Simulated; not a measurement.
# CoO3Ca2, PBE +U: a self-consistent calculation at fixed positions

Program: an electronic-structure code (development build), plane waves with its own PAW datasets. The cell is strained, with displaced atoms. It was generated, and needn't be a real material.

## Input

Lengths are in Å, energies in eV and positions fractional. Keys for the starting density, mixing and convergence are left out.

```yaml
crystal:
  lattice:
    - [2.309417, 2.26733, -0.025712]
    - [2.382863, -2.345218, -0.008887]
    - [1.567221, 0.014883, -10.49556]
  atoms:
    - { symbol: Co, position: [0.680951, 0.717381, 0.497551] }
    - { symbol: O, position: [0.161176, 0.171322, 0.503945] }
    - { symbol: O, position: [0.885995, 0.844198, 0.327607] }
    - { symbol: Ca, position: [0.344366, 0.218688, 0.267997] }
    - { symbol: Ca, position: [0.193356, 0.230117, 0.707832] }
    - { symbol: O, position: [0.695818, 0.646071, 0.660942] }
kpoints:
  mp_grid: { grid: [6, 5, 2], shift: [0.5, 0.5, 0.0] }
magnetization:
  spin_polarized: true
scf:
  occupations: { method: fermi_dirac }
hamiltonian:
  pseudopotentials: { kind: paw }
  xc: pbe
  hubbard:
    projectors: all-electron-ortho-atomic
    sites: [{ species: Co, l: d, u_eff: 1.08 }]
basis:
  ecutwfc: 420
```

## Result

- Free energy: -10463.7391 eV per cell, -1743.9565 eV per atom (its zero depends on the PAW datasets)
- Energy extrapolated to zero smearing: -10463.7080 eV per cell
- Valence electrons: 55
- k-points at the start of the run: 30
- Spin: collinear
- Total spin moment of the cell: about 2.6 μB

Electrons near each atom are the smooth valence density's integral over a sphere (radii in Å: Co 1.39, O 0.95, Ca 1.40). The spheres may overlap, only waves up to 11 Å⁻¹ are summed, and the values aren't ionic charges. The spin moments are the program's own, from other spheres that don't overlap.

| Atom | Electrons | Spin moment, μB |
|---|---|---|
| Co 1 | 17.12 | 1.95 |
| O 2 | 5.58 | 0.12 |
| O 3 | 5.74 | 0.03 |
| Ca 4 | 8.85 | 0.00 |
| Ca 5 | 8.82 | 0.01 |
| O 6 | 5.79 | 0.05 |

Eigenvalues of the Hubbard occupation matrices (spin up; spin down):

- Co 1 3d: 0.80 0.98 0.99 0.99 0.99; 0.14 0.18 0.29 0.96 0.99

Long-wave Fourier components of the smooth valence density, as its integral over the cell times exp(-iG·r), in electrons:

| h k l | d, Å | Re | Im |
|---|---|---|---|
| 0 0 1 | 10.483 | -31.9 | -0.59 |
| 0 0 2 | 5.242 | 0.61 | -2.44 |
| 0 0 3 | 3.494 | -1.38 | 2.42 |
| 0 1 0 | 3.324 | 1.35 | 4.27 |
| 0 1 1 | 3.270 | 0.82 | -15.2 |
| 1 0 0 | 3.215 | -2.16 | 4.73 |
| 1 0 1 | 3.176 | 1.63 | -8.50 |
| 0 1 -1 | 3.076 | -0.15 | -4.73 |
| 1 0 -1 | 2.981 | 2.15 | -9.92 |
| 0 1 2 | 2.952 | -4.28 | 18.8 |
| 1 0 2 | 2.890 | -3.46 | 14.8 |
| 0 1 -2 | 2.682 | -0.30 | 9.77 |
| 0 0 4 | 2.621 | 18.8 | 1.96 |
| 1 0 -2 | 2.612 | -1.96 | 9.89 |

This state isn't known to be the ground state.
